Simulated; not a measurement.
# Cu2Bi4S8K2, a composed functional +U: a self-consistent calculation at fixed positions

Program: an electronic-structure code (development build), plane waves with its own PAW datasets. The cell is strained, with displaced atoms. It was generated, and needn't be a real material.

## Input

Lengths are in Å, energies in eV and positions fractional. Keys for the starting density, mixing and convergence are left out.

```yaml
crystal:
  lattice:
    - [3.983482, 0.017281, 0.014288]
    - [1.962198, -6.964565, 0.032839]
    - [-0.05059, 0.053215, -14.640316]
  atoms:
    - { symbol: Cu, position: [0.135742, 0.708455, 0.521987] }
    - { symbol: Cu, position: [0.854164, 0.304434, 0.014769] }
    - { symbol: Bi, position: [0.383983, 0.229046, 0.821494] }
    - { symbol: Bi, position: [0.600772, 0.762907, 0.326172] }
    - { symbol: S, position: [0.228894, 0.48685, 0.369314] }
    - { symbol: S, position: [0.72908, 0.524984, 0.86949] }
    - { symbol: S, position: [0.268737, 0.464434, 0.638573] }
    - { symbol: S, position: [0.745661, 0.537111, 0.139779] }
    - { symbol: Bi, position: [0.650805, 0.695448, 0.704631] }
    - { symbol: Bi, position: [0.335057, 0.314157, 0.208021] }
    - { symbol: S, position: [0.025771, 0.970297, 0.771895] }
    - { symbol: S, position: [0.996632, 0.029635, 0.279432] }
    - { symbol: K, position: [0.112693, 0.781209, 0.99187] }
    - { symbol: K, position: [0.888878, 0.214423, 0.494773] }
    - { symbol: S, position: [0.45029, 0.131627, 0.999191] }
    - { symbol: S, position: [0.559983, 0.856129, 0.502637] }
kpoints:
  mp_grid: { grid: [5, 3, 2], shift: [0.0, 0.5, 0.5] }
magnetization:
  spin_polarized: false
scf:
  occupations: { method: cold, width: 0.1678 }
  lower_state_search: "off"
hamiltonian:
  pseudopotentials: { kind: paw }
  xc:
    exchange: { pbe: { weight: 1.0, kappa: 1.065, mu: 0.2623 } }
    correlation: lda
  hubbard:
    projectors: all-electron-ortho-atomic
    sites: [{ species: Cu, l: d, u_eff: 1.28 }]
basis:
  ecutwfc: 420
```

## Result

- Free energy: -74254.4046 eV per cell, -4640.9003 eV per atom (its zero depends on the PAW datasets)
- Energy extrapolated to zero smearing: -74254.4046 eV per cell
- Valence electrons: 164
- k-points at the start of the run: 15
- Spin: not polarised

Electrons near each atom are the smooth valence density's integral over a sphere (radii in Å: Cu 1.40, Bi 1.40, S 1.32, K 1.40). The spheres may overlap, only waves up to 11 Å⁻¹ are summed, and the values aren't ionic charges.

| Atom | Electrons |
|---|---|
| Cu 1 | 18.65 |
| Cu 2 | 18.53 |
| Bi 3 | 12.62 |
| Bi 4 | 12.64 |
| S 5 | 5.37 |
| S 6 | 5.34 |
| S 7 | 5.38 |
| S 8 | 5.38 |
| Bi 9 | 12.65 |
| Bi 10 | 12.65 |
| S 11 | 5.35 |
| S 12 | 5.33 |
| K 13 | 7.84 |
| K 14 | 7.83 |
| S 15 | 5.42 |
| S 16 | 5.49 |

Eigenvalues of the Hubbard occupation matrices (for one spin):

- Cu 1 3d: 0.97 0.98 0.98 0.99 0.99
- Cu 2 3d: 0.97 0.98 0.98 0.99 0.99

Long-wave Fourier components of the smooth valence density, as its integral over the cell times exp(-iG·r), in electrons:

| h k l | d, Å | Re | Im |
|---|---|---|---|
| 0 0 1 | 14.640 | -0.87 | 1.24 |
| 0 0 2 | 7.320 | 10.8 | 3.78 |
| 0 1 0 | 6.973 | -17.5 | 1.52 |
| 0 1 -1 | 6.313 | 4.43 | -42.7 |
| 0 1 1 | 6.277 | -7.06 | -40.0 |
| 0 1 -2 | 5.067 | -2.97 | -10.5 |
| 0 1 2 | 5.030 | -0.43 | 12.0 |
| 0 0 3 | 4.880 | 1.95 | 2.23 |
| 0 1 -3 | 4.012 | 0.52 | 8.45 |
| 0 1 3 | 3.984 | -2.67 | 6.30 |
| 1 0 0 | 3.839 | 3.74 | -0.87 |
| 1 1 0 | 3.821 | 1.20 | -1.81 |
| 1 0 -1 | 3.718 | -0.20 | 14.6 |
| 1 0 1 | 3.709 | -1.20 | 13.3 |

This state isn't known to be the ground state.
